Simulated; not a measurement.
# Sn6Eu2, r2SCAN: a self-consistent calculation at fixed positions

Program: an electronic-structure code (development build), plane waves with its own PAW datasets. The cell is a crystal's, with a point defect. It was generated, and needn't be a real material.

## Input

Lengths are in Å, energies in eV and positions fractional. Keys for the starting density, mixing and convergence are left out.

```yaml
crystal:
  lattice:
    - [9.659265, 0.022306, -0.030567]
    - [0.011153, 4.836846, -0.005604]
    - [-0.015284, -0.005604, 4.823193]
  atoms:
    - { symbol: Sn, position: [0.998592, 0.518388, 0.492416] }
    - { symbol: Eu, position: [0.49598, 0.490093, 0.486115] }
    - { symbol: Sn, position: [0.249845, 0.992278, 0.516002] }
    - { symbol: Sn, position: [0.759626, 0.9751, 0.48583] }
    - { symbol: Sn, position: [0.252533, 0.484122, 0.993812] }
    - { symbol: Sn, position: [0.760798, 0.500013, 0.992771] }
    - { symbol: Eu, position: [0.993475, 0.992326, 0.983422] }
    - { symbol: Sn, position: [0.499199, 0.019849, 0.022001] }
kpoints:
  mp_grid: { grid: [2, 4, 4], shift: [0.0, 0.0, 0.0] }
magnetization:
  spin_polarized: false
scf:
  occupations: { method: fermi_dirac }
  lower_state_search: standard
hamiltonian:
  pseudopotentials: { kind: paw }
  xc: r2scan
basis:
  ecutwfc: 500
```

## Result

- Free energy: -53780.2229 eV per cell, -6722.5279 eV per atom (its zero depends on the PAW datasets)
- Energy extrapolated to zero smearing: -53780.0391 eV per cell
- Valence electrons: 118
- k-points at the start of the run: 20
- Spin: not polarised

Electrons near each atom are the smooth valence density's integral over a sphere (radii in Å: Sn 1.40, Eu 1.40). The spheres may overlap, only waves up to 11 Å⁻¹ are summed, and the values aren't ionic charges.

| Atom | Electrons |
|---|---|
| Sn 1 | 12.15 |
| Eu 2 | 14.72 |
| Sn 3 | 12.17 |
| Sn 4 | 12.19 |
| Sn 5 | 12.18 |
| Sn 6 | 12.18 |
| Eu 7 | 14.75 |
| Sn 8 | 12.14 |

Long-wave Fourier components of the smooth valence density, as its integral over the cell times exp(-iG·r), in electrons:

| h k l | d, Å | Re | Im |
|---|---|---|---|
| 1 0 0 | 9.659 | 1.48 | 0.25 |
| 0 1 0 | 4.837 | -0.08 | 0.88 |
| 2 0 0 | 4.830 | 4.22 | 5.22 |
| 0 0 1 | 4.823 | -0.02 | -0.77 |
| 1 1 0 | 4.333 | 1.89 | 4.54 |
| 1 0 -1 | 4.326 | 1.98 | -2.63 |
| 1 -1 0 | 4.317 | 6.35 | -3.44 |
| 1 0 1 | 4.304 | 5.63 | 3.98 |
| 2 1 0 | 3.425 | -0.12 | -1.35 |
| 2 0 -1 | 3.424 | -0.18 | 3.09 |
| 0 1 -1 | 3.419 | 3.10 | -4.32 |
| 0 1 1 | 3.411 | 2.85 | -3.10 |
| 2 -1 0 | 3.410 | 0.19 | 0.99 |
| 2 0 1 | 3.402 | -0.13 | -1.67 |

This state isn't known to be the ground state.
